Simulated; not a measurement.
# Al4P4, PBE: a self-consistent calculation at fixed positions

Program: an electronic-structure code (development build), plane waves with its own PAW datasets. The cell is a crystal's, with a point defect. It was generated, and needn't be a real material.

## Input

Lengths are in Å, energies in eV and positions fractional. Keys for the starting density, mixing and convergence are left out.

```yaml
crystal:
  lattice:
    - [-2.775621, -0.001733, 2.791905]
    - [2.780679, -5.53627, 2.800428]
    - [2.792032, 5.544158, 2.804851]
  atoms:
    - { symbol: Al, position: [0.947608, 0.004881, 0.038124] }
    - { symbol: P, position: [0.993336, 0.509847, 0.531113] }
    - { symbol: Al, position: [0.489817, 0.994101, 0.484541] }
    - { symbol: Al, position: [0.513127, 0.491914, 0.024011] }
    - { symbol: P, position: [0.972611, 0.105649, 0.378869] }
    - { symbol: P, position: [0.024931, 0.598261, 0.865469] }
    - { symbol: P, position: [0.518559, 0.122824, 0.920507] }
    - { symbol: Al, position: [0.597928, 0.630773, 0.345772] }
kpoints:
  mp_grid: { grid: [5, 3, 3], shift: [0.0, 0.0, 0.5] }
magnetization:
  spin_polarized: false
scf:
  occupations: { method: fermi_dirac }
  lower_state_search: "off"
hamiltonian:
  pseudopotentials: { kind: paw }
  xc: pbe
total_charge: 1
basis:
  ecutwfc: 420
```

## Result

- Free energy: -5176.9250 eV per cell, -647.1156 eV per atom (its zero depends on the PAW datasets)
- Energy extrapolated to zero smearing: -5176.8810 eV per cell
- Valence electrons: 31
- k-points at the start of the run: 23
- Spin: not polarised

Electrons near each atom are the smooth valence density's integral over a sphere (radii in Å: Al 1.40, P 1.39). The spheres may overlap, only waves up to 11 Å⁻¹ are summed, and the values aren't ionic charges.

| Atom | Electrons |
|---|---|
| Al 1 | 2.36 |
| P 2 | 4.43 |
| Al 3 | 2.18 |
| Al 4 | 2.33 |
| P 5 | 4.65 |
| P 6 | 4.56 |
| P 7 | 4.56 |
| Al 8 | 2.32 |

Long-wave Fourier components of the smooth valence density, as its integral over the cell times exp(-iG·r), in electrons:

| h k l | d, Å | Re | Im |
|---|---|---|---|
| 0 0 1 | 6.441 | 0.26 | 0.25 |
| 0 1 0 | 6.428 | -0.51 | -1.31 |
| 0 1 -1 | 5.540 | 1.59 | 2.51 |
| 0 1 1 | 3.952 | -0.18 | -2.58 |
| 1 0 0 | 3.937 | 3.14 | 1.59 |
| 1 0 1 | 3.365 | -2.41 | -0.19 |
| 1 1 0 | 3.365 | -2.23 | 1.58 |
| 1 0 -1 | 3.353 | -3.98 | -0.35 |
| 1 -1 0 | 3.349 | -2.85 | -0.52 |
| 0 1 -2 | 3.349 | -0.89 | -2.87 |
| 0 2 -1 | 3.344 | -1.73 | -1.41 |
| 0 0 2 | 3.220 | 4.40 | 5.42 |
| 0 2 0 | 3.214 | 5.08 | -6.91 |
| 1 1 -1 | 3.211 | 3.30 | 7.19 |

This state isn't known to be the ground state.
